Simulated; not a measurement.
# Ag3Mg3Sb3, PBE: a self-consistent calculation at fixed positions

Program: an electronic-structure code (development build), plane waves with its own PAW datasets. The cell is a slab in vacuum. It was generated, and needn't be a real material.

## Input

Lengths are in Å, energies in eV and positions fractional. Keys for the starting density, mixing and convergence are left out.

```yaml
crystal:
  lattice:
    - [4.740918, 0.0, 0.0]
    - [-2.209071, -4.052997, 0.0]
    - [0.0, 0.0, 20.79195]
  atoms:
    - { symbol: Ag, position: [0.493664, 0.396811, 0.166644] }
    - { symbol: Ag, position: [0.793093, 0.968689, 0.354117] }
    - { symbol: Ag, position: [0.146557, 0.587341, 0.519116] }
    - { symbol: Mg, position: [0.58272, 0.485334, 0.015853] }
    - { symbol: Mg, position: [0.836315, 0.014674, 0.21253] }
    - { symbol: Mg, position: [0.043674, 0.633692, 0.401165] }
    - { symbol: Sb, position: [0.211786, 0.809435, 0.114452] }
    - { symbol: Sb, position: [0.491426, 0.34847, 0.31131] }
    - { symbol: Sb, position: [0.789119, 0.019518, 0.482667] }
kpoints:
  mp_grid: { grid: [4, 5, 1], shift: [0.0, 0.0, 0.0] }
magnetization:
  spin_polarized: false
scf:
  occupations: { method: fermi_dirac }
  lower_state_search: "off"
hamiltonian:
  pseudopotentials: { kind: paw }
  xc: pbe
basis:
  ecutwfc: 420
```

## Result

- Free energy: -47995.2287 eV per cell, -5332.8032 eV per atom (its zero depends on the PAW datasets)
- Energy extrapolated to zero smearing: -47995.1548 eV per cell
- Valence electrons: 132
- k-points at the start of the run: 11
- Spin: not polarised

Electrons near each atom are the smooth valence density's integral over a sphere (radii in Å: Ag 1.40, Mg 1.40, Sb 1.40). The spheres may overlap, only waves up to 11 Å⁻¹ are summed, and the values aren't ionic charges.

| Atom | Electrons |
|---|---|
| Ag 1 | 18.12 |
| Ag 2 | 18.24 |
| Ag 3 | 18.13 |
| Mg 4 | 8.61 |
| Mg 5 | 8.77 |
| Mg 6 | 8.98 |
| Sb 7 | 13.05 |
| Sb 8 | 13.09 |
| Sb 9 | 13.20 |

Long-wave Fourier components of the smooth valence density, as the integral over the cell of the density times exp(-iG·r), in electrons:

| h k l | d, Å | Re | Im |
|---|---|---|---|
| 0 0 1 | 20.792 | -25.8 | -70.4 |
| 0 0 2 | 10.396 | 13.4 | -0.88 |
| 0 0 3 | 6.931 | -20.2 | -15.1 |
| 0 0 4 | 5.198 | -2.06 | -3.09 |
| 1 0 0 | 4.163 | -2.73 | 10.0 |
| 0 0 5 | 4.158 | -10.6 | 32.4 |
| 1 0 1 | 4.082 | -15.9 | 2.83 |
| 1 0 -1 | 4.082 | -39.4 | -19.8 |
| 0 1 0 | 4.053 | -6.77 | 6.07 |
| 1 -1 0 | 4.021 | 7.58 | 4.53 |
| 0 1 1 | 3.978 | -14.6 | -11.8 |
| 0 1 -1 | 3.978 | -3.81 | -2.81 |
| 1 -1 1 | 3.948 | 13.4 | -47.3 |
| 1 -1 -1 | 3.948 | 22.0 | -11.0 |

This state isn't known to be the ground state.
